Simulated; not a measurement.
# F2P2S6, a composed functional: a self-consistent calculation at fixed positions

Program: an electronic-structure code (development build), plane waves with its own PAW datasets. The cell is a known structure type with other elements put in, at an estimated volume, with no exact symmetry. It was generated, and needn't be a real material.

## Input

Lengths are in Å, energies in eV and positions fractional. Keys for the starting density, mixing and convergence are left out.

```yaml
crystal:
  lattice:
    - [5.36332636, 3.50219816, -0.01395229]
    - [5.289619, -3.38527279, 0.01434668]
    - [3.63761231, 0.06136296, -5.14393758]
  atoms:
    - { symbol: F, position: [0.237872, 0.76343, 0.002041] }
    - { symbol: F, position: [0.753238, 0.253522, 0.99878] }
    - { symbol: P, position: [0.154616, 0.161471, 0.415262] }
    - { symbol: P, position: [0.846172, 0.851338, 0.574121] }
    - { symbol: S, position: [0.783592, 0.227758, 0.488048] }
    - { symbol: S, position: [0.223135, 0.765108, 0.503388] }
    - { symbol: S, position: [0.205835, 0.191636, 0.672652] }
    - { symbol: S, position: [0.80594, 0.793417, 0.331605] }
    - { symbol: S, position: [0.322092, 0.321125, 0.060514] }
    - { symbol: S, position: [0.676502, 0.682189, 0.942435] }
kpoints:
  mp_grid: { grid: [4, 4, 4], shift: [0.0, 0.0, 0.0] }
magnetization:
  spin_polarized: false
scf:
  occupations: { method: tetrahedron }
  lower_state_search: "off"
hamiltonian:
  pseudopotentials: { kind: paw }
  xc: { exchange: { rpbe: 0.22, pbe: 0.78 }, correlation: lda }
basis:
  ecutwfc: 420
```

## Result

- Free energy: -8690.3900 eV per cell, -869.0390 eV per atom (its zero depends on the PAW datasets)
- Valence electrons: 60
- k-points at the start of the run: 36
- Spin: not polarised

Electrons near each atom are the smooth valence density's integral over a sphere (radii in Å: F 0.96, P 1.39, S 1.32). The spheres may overlap, only waves up to 11 Å⁻¹ are summed, and the values aren't ionic charges.

| Atom | Electrons |
|---|---|
| F 1 | 6.55 |
| F 2 | 6.55 |
| P 3 | 5.98 |
| P 4 | 6.02 |
| S 5 | 5.57 |
| S 6 | 5.46 |
| S 7 | 5.42 |
| S 8 | 5.48 |
| S 9 | 5.43 |
| S 10 | 5.31 |

Long-wave Fourier components of the smooth valence density, as its integral over the cell times exp(-iG·r), in electrons:

| h k l | d, Å | Re | Im |
|---|---|---|---|
| 1 0 0 | 5.433 | 5.21 | -0.16 |
| 0 1 0 | 5.365 | 4.47 | 0.01 |
| 0 0 1 | 5.144 | 2.19 | -0.51 |
| 1 1 1 | 5.060 | 8.78 | -0.57 |
| 1 0 1 | 4.693 | -6.77 | -0.42 |
| 0 1 1 | 4.603 | -6.72 | 0.20 |
| 1 1 0 | 4.349 | 6.92 | -0.22 |
| 1 -1 0 | 3.443 | -0.77 | -0.94 |
| 0 1 -1 | 3.196 | -6.39 | -0.32 |
| 1 0 -1 | 3.195 | -7.04 | 0.19 |
| 2 1 1 | 3.183 | 7.13 | -0.05 |
| 1 1 2 | 3.149 | 18.7 | 0.03 |
| 1 2 1 | 3.128 | 7.36 | -0.36 |
| 2 0 1 | 2.878 | -3.47 | -1.00 |

This state isn't known to be the ground state.
